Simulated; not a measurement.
# Ge2Ru2Hg, PBE: a self-consistent calculation at fixed positions

Program: an electronic-structure code (development build), plane waves with its own PAW datasets. The cell is a known structure type with other elements put in, at an estimated volume. It was generated, and needn't be a real material.

## Input

Lengths are in Å, energies in eV and positions fractional. Keys for the starting density, mixing and convergence are left out.

```yaml
crystal:
  lattice:
    - [0.0, 4.29438, 0.0]
    - [4.29438, 0.0, 0.0]
    - [2.14719, 2.14719, -4.987632]
  atoms:
    - { symbol: Ge, position: [0.375, 0.375, 0.25] }
    - { symbol: Ge, position: [0.625, 0.625, 0.75] }
    - { symbol: Ru, position: [0.75, 0.25, 0.5] }
    - { symbol: Ru, position: [0.25, 0.75, 0.5] }
    - { symbol: Hg, position: [0.0, 0.0, 0.0] }
kpoints:
  mp_grid: { grid: [5, 5, 4], shift: [0.0, 0.0, 0.5] }
magnetization:
  spin_polarized: false
scf:
  occupations: { method: cold, width: 0.0321 }
  lower_state_search: "off"
hamiltonian:
  pseudopotentials: { kind: paw }
  xc: pbe
basis:
  ecutwfc: 420
```

## Result

- Free energy: -34160.4172 eV per cell, -6832.0834 eV per atom (its zero depends on the PAW datasets)
- Energy extrapolated to zero smearing: -34160.4172 eV per cell
- Valence electrons: 80
- k-points at the start of the run: 30
- Spin: not polarised

Electrons near each atom are the smooth valence density's integral over a sphere (radii in Å: Ge 1.40, Ru 1.40, Hg 1.40). The spheres may overlap, only waves up to 11 Å⁻¹ are summed, and the values aren't ionic charges.

| Atom | Electrons |
|---|---|
| Ge 1 | 13.31 |
| Ge 2 | 13.31 |
| Ru 3 | 15.22 |
| Ru 4 | 15.22 |
| Hg 5 | 18.41 |

Long-wave Fourier components of the smooth valence density, as its integral over the cell times exp(-iG·r), in electrons:

| h k l | d, Å | Re | Im |
|---|---|---|---|
| 0 0 1 | 4.988 | -9.79 | 0.00 |
| 0 1 0 | 3.944 | -0.61 | 0.00 |
| 0 1 1 | 3.944 | -0.61 | 0.00 |
| 1 0 0 | 3.944 | -0.61 | 0.00 |
| 1 0 1 | 3.944 | -0.61 | 0.00 |
| 1 1 1 | 3.037 | 12.5 | 0.00 |
| 1 -1 0 | 3.037 | 12.5 | 0.00 |
| 0 1 2 | 2.629 | 23.7 | 0.00 |
| 0 1 -1 | 2.629 | 23.7 | 0.00 |
| 1 0 2 | 2.629 | 23.7 | 0.00 |
| 1 0 -1 | 2.629 | 23.7 | 0.00 |
| 1 1 0 | 2.594 | 27.5 | 0.00 |
| 1 1 2 | 2.594 | 27.5 | 0.00 |
| 1 -1 1 | 2.594 | 27.5 | 0.00 |

This state isn't known to be the ground state.
